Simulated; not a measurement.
# Bi2Sb2O8, PBE: a self-consistent calculation at fixed positions

Program: an electronic-structure code (development build), plane waves with its own PAW datasets. The cell is a known structure type with other elements put in, at an estimated volume. It was generated, and needn't be a real material.

## Input

Lengths are in Å, energies in eV and positions fractional. Keys for the starting density, mixing and convergence are left out.

```yaml
crystal:
  lattice:
    - [0.0, 5.207865, 0.0]
    - [5.207865, 0.0, 0.0]
    - [2.603932, 2.603932, -5.997246]
  atoms:
    - { symbol: Bi, position: [0.5, 0.5, 0.0] }
    - { symbol: Bi, position: [0.25, 0.75, 0.5] }
    - { symbol: Sb, position: [0.0, 0.0, 0.0] }
    - { symbol: Sb, position: [0.75, 0.25, 0.5] }
    - { symbol: O, position: [0.229, 0.293, 0.84] }
    - { symbol: O, position: [0.043, 0.181, 0.34] }
    - { symbol: O, position: [0.931, 0.867, 0.84] }
    - { symbol: O, position: [0.617, 0.479, 0.34] }
    - { symbol: O, position: [0.521, 0.957, 0.66] }
    - { symbol: O, position: [0.707, 0.069, 0.16] }
    - { symbol: O, position: [0.819, 0.383, 0.66] }
    - { symbol: O, position: [0.133, 0.771, 0.16] }
kpoints:
  mp_grid: { grid: [4, 4, 3], shift: [0.0, 0.0, 0.5] }
magnetization:
  spin_polarized: false
scf:
  occupations: { method: fermi_dirac }
  lower_state_search: "off"
hamiltonian:
  pseudopotentials: { kind: paw }
  xc: pbe
basis:
  ecutwfc: 420
```

## Result

- Free energy: -42285.1032 eV per cell, -3523.7586 eV per atom (its zero depends on the PAW datasets)
- Energy extrapolated to zero smearing: -42285.1032 eV per cell
- Valence electrons: 108
- k-points at the start of the run: 26
- Spin: not polarised

Electrons near each atom are the smooth valence density's integral over a sphere (radii in Å: Bi 1.40, Sb 1.40, O 0.95). The spheres may overlap, only waves up to 11 Å⁻¹ are summed, and the values aren't ionic charges.

| Atom | Electrons |
|---|---|
| Bi 1 | 12.36 |
| Bi 2 | 12.36 |
| Sb 3 | 16.68 |
| Sb 4 | 16.68 |
| O 5 | 5.93 |
| O 6 | 5.93 |
| O 7 | 5.93 |
| O 8 | 5.93 |
| O 9 | 5.93 |
| O 10 | 5.93 |
| O 11 | 5.93 |
| O 12 | 5.93 |

Long-wave Fourier components of the smooth valence density, as the integral over the cell of the density times exp(-iG·r), in electrons:

| h k l | d, Å | Re | Im |
|---|---|---|---|
| 0 1 0 | 4.777 | 6.50 | -6.50 |
| 0 1 1 | 4.777 | 6.50 | 6.50 |
| 1 0 0 | 4.777 | 6.50 | 6.50 |
| 1 0 1 | 4.777 | 6.50 | -6.50 |
| 0 1 2 | 3.171 | 4.76 | -4.76 |
| 1 0 -1 | 3.171 | 4.76 | -4.76 |
| 0 1 -1 | 3.171 | 4.76 | 4.76 |
| 1 0 2 | 3.171 | 4.76 | 4.76 |
| 1 1 0 | 3.138 | 37.0 | 0.00 |
| 1 1 2 | 3.138 | 37.0 | 0.00 |
| 1 -1 1 | 3.138 | 37.0 | 0.00 |
| 1 -1 -1 | 3.138 | 37.0 | 0.00 |
| 0 0 2 | 2.999 | 17.6 | 0.00 |
| 0 2 1 | 2.604 | 9.37 | 0.00 |

This state isn't known to be the ground state.
